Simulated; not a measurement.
# Hg2F2, r2SCAN: a self-consistent calculation at fixed positions

Program: an electronic-structure code (development build), plane waves with its own PAW datasets. The cell is strained, with displaced atoms. It was generated, and needn't be a real material.

## Input

Lengths are in Å, energies in eV and positions fractional. Keys for the starting density, mixing and convergence are left out.

```yaml
crystal:
  lattice:
    - [-0.017592, 3.655511, 0.01374]
    - [3.633381, -0.017592, 0.046895]
    - [1.738065, 1.7985, -5.430476]
  atoms:
    - { symbol: Hg, position: [0.129008, 0.13684, 0.789233] }
    - { symbol: Hg, position: [0.913751, 0.922225, 0.190532] }
    - { symbol: F, position: [0.340377, 0.321787, 0.351518] }
    - { symbol: F, position: [0.605909, 0.733439, 0.632527] }
kpoints:
  mp_grid: { grid: [5, 5, 4], shift: [0.0, 0.5, 0.0] }
magnetization:
  spin_polarized: false
scf:
  occupations: { method: fermi_dirac }
  lower_state_search: "off"
hamiltonian:
  pseudopotentials: { kind: paw }
  xc: r2scan
basis:
  ecutwfc: 500
```

## Result

- Free energy: -29273.1505 eV per cell, -7318.2876 eV per atom (its zero depends on the PAW datasets)
- Energy extrapolated to zero smearing: -29273.1505 eV per cell
- Valence electrons: 54
- k-points at the start of the run: 51
- Spin: not polarised

Electrons near each atom are the smooth valence density's integral over a sphere (radii in Å: Hg 1.40, F 0.96). The spheres may overlap, only waves up to 11 Å⁻¹ are summed, and the values aren't ionic charges.

| Atom | Electrons |
|---|---|
| Hg 1 | 18.76 |
| Hg 2 | 18.74 |
| F 3 | 6.65 |
| F 4 | 6.66 |

Long-wave Fourier components of the smooth valence density, as its integral over the cell times exp(-iG·r), in electrons:

| h k l | d, Å | Re | Im |
|---|---|---|---|
| 0 0 1 | 5.459 | 2.17 | 0.24 |
| 1 0 0 | 3.474 | 13.7 | -4.22 |
| 0 1 0 | 3.474 | 18.2 | -3.45 |
| 1 0 1 | 3.458 | 21.4 | -1.98 |
| 0 1 1 | 3.420 | 16.2 | -1.97 |
| 0 0 2 | 2.730 | -20.4 | -2.55 |
| 0 1 -1 | 2.605 | 1.68 | -0.18 |
| 1 -1 0 | 2.589 | 30.3 | 4.16 |
| 1 0 -1 | 2.589 | 2.60 | 2.68 |
| 1 0 2 | 2.569 | 2.61 | 2.31 |
| 1 1 1 | 2.564 | 30.7 | -5.01 |
| 0 1 2 | 2.538 | 4.30 | -0.40 |
| 1 -1 1 | 2.351 | -1.72 | -2.54 |
| 1 1 0 | 2.342 | -0.70 | -1.38 |

This state isn't known to be the ground state.
